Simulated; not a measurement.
# V2O8Mo, r2SCAN: a self-consistent calculation at fixed positions

Program: an electronic-structure code (development build), plane waves with its own PAW datasets. The cell is a slab in vacuum. It was generated, and needn't be a real material.

## Input

Lengths are in Å, energies in eV and positions fractional. Keys for the starting density, mixing and convergence are left out.

```yaml
crystal:
  lattice:
    - [4.253494, 0.0, 0.0]
    - [0.32738, 9.884297, 0.0]
    - [0.0, 0.0, 20.25039271]
  atoms:
    - { symbol: V, position: [0.965953, 0.42458, 0.54945182] }
    - { symbol: V, position: [0.983783, 0.637858, 0.43407177] }
    - { symbol: O, position: [0.53987, 0.418238, 0.54298574] }
    - { symbol: O, position: [0.522147, 0.643062, 0.43465659] }
    - { symbol: O, position: [0.067042, 0.247533, 0.5563868] }
    - { symbol: O, position: [0.089631, 0.810474, 0.41974495] }
    - { symbol: Mo, position: [0.968442, 0.06754, 0.58025505] }
    - { symbol: O, position: [0.10632, 0.423757, 0.45606441] }
    - { symbol: O, position: [0.092578, 0.640653, 0.52705576] }
    - { symbol: O, position: [0.573315, 0.066895, 0.57466808] }
    - { symbol: O, position: [0.920358, 0.034717, 0.48943044] }
kpoints:
  mp_grid: { grid: [4, 2, 1], shift: [0.5, 0.0, 0.0] }
magnetization:
  spin_polarized: false
scf:
  occupations: { method: fermi_dirac }
  lower_state_search: "off"
hamiltonian:
  pseudopotentials: { kind: paw }
  xc: r2scan
efield:
  axis: 3
  dipole_correction: true
basis:
  ecutwfc: 500
```

## Result

- Free energy: -15338.9768 eV per cell, -1394.4524 eV per atom (its zero depends on the PAW datasets)
- Energy extrapolated to zero smearing: -15338.8695 eV per cell
- Valence electrons: 88
- k-points at the start of the run: 4
- Spin: not polarised

Electrons near each atom are the smooth valence density's integral over a sphere (radii in Å: V 1.40, O 0.95, Mo 1.40). The spheres may overlap, only waves up to 11 Å⁻¹ are summed, and the values aren't ionic charges.

| Atom | Electrons |
|---|---|
| V 1 | 12.69 |
| V 2 | 12.50 |
| O 3 | 5.50 |
| O 4 | 5.44 |
| O 5 | 5.72 |
| O 6 | 5.42 |
| Mo 7 | 13.46 |
| O 8 | 5.44 |
| O 9 | 5.48 |
| O 10 | 5.76 |
| O 11 | 5.43 |

Long-wave Fourier components of the smooth valence density, as its integral over the cell times exp(-iG·r), in electrons:

| h k l | d, Å | Re | Im |
|---|---|---|---|
| 0 0 1 | 20.250 | -81.0 | 5.26 |
| 0 0 2 | 10.125 | 62.0 | -9.27 |
| 0 1 0 | 9.884 | -11.3 | -2.10 |
| 0 1 1 | 8.883 | 26.2 | 9.38 |
| 0 1 -1 | 8.883 | -2.84 | -4.93 |
| 0 1 2 | 7.073 | -37.8 | -14.4 |
| 0 1 -2 | 7.073 | 13.2 | 9.31 |
| 0 0 3 | 6.750 | -36.0 | 11.3 |
| 0 1 3 | 5.574 | 42.7 | 15.4 |
| 0 1 -3 | 5.574 | -18.2 | -9.68 |
| 0 0 4 | 5.063 | 9.17 | -11.4 |
| 0 2 0 | 4.942 | 13.9 | -14.0 |
| 0 2 1 | 4.801 | -13.5 | 19.6 |
| 0 2 -1 | 4.801 | -12.7 | 5.01 |

This state isn't known to be the ground state.
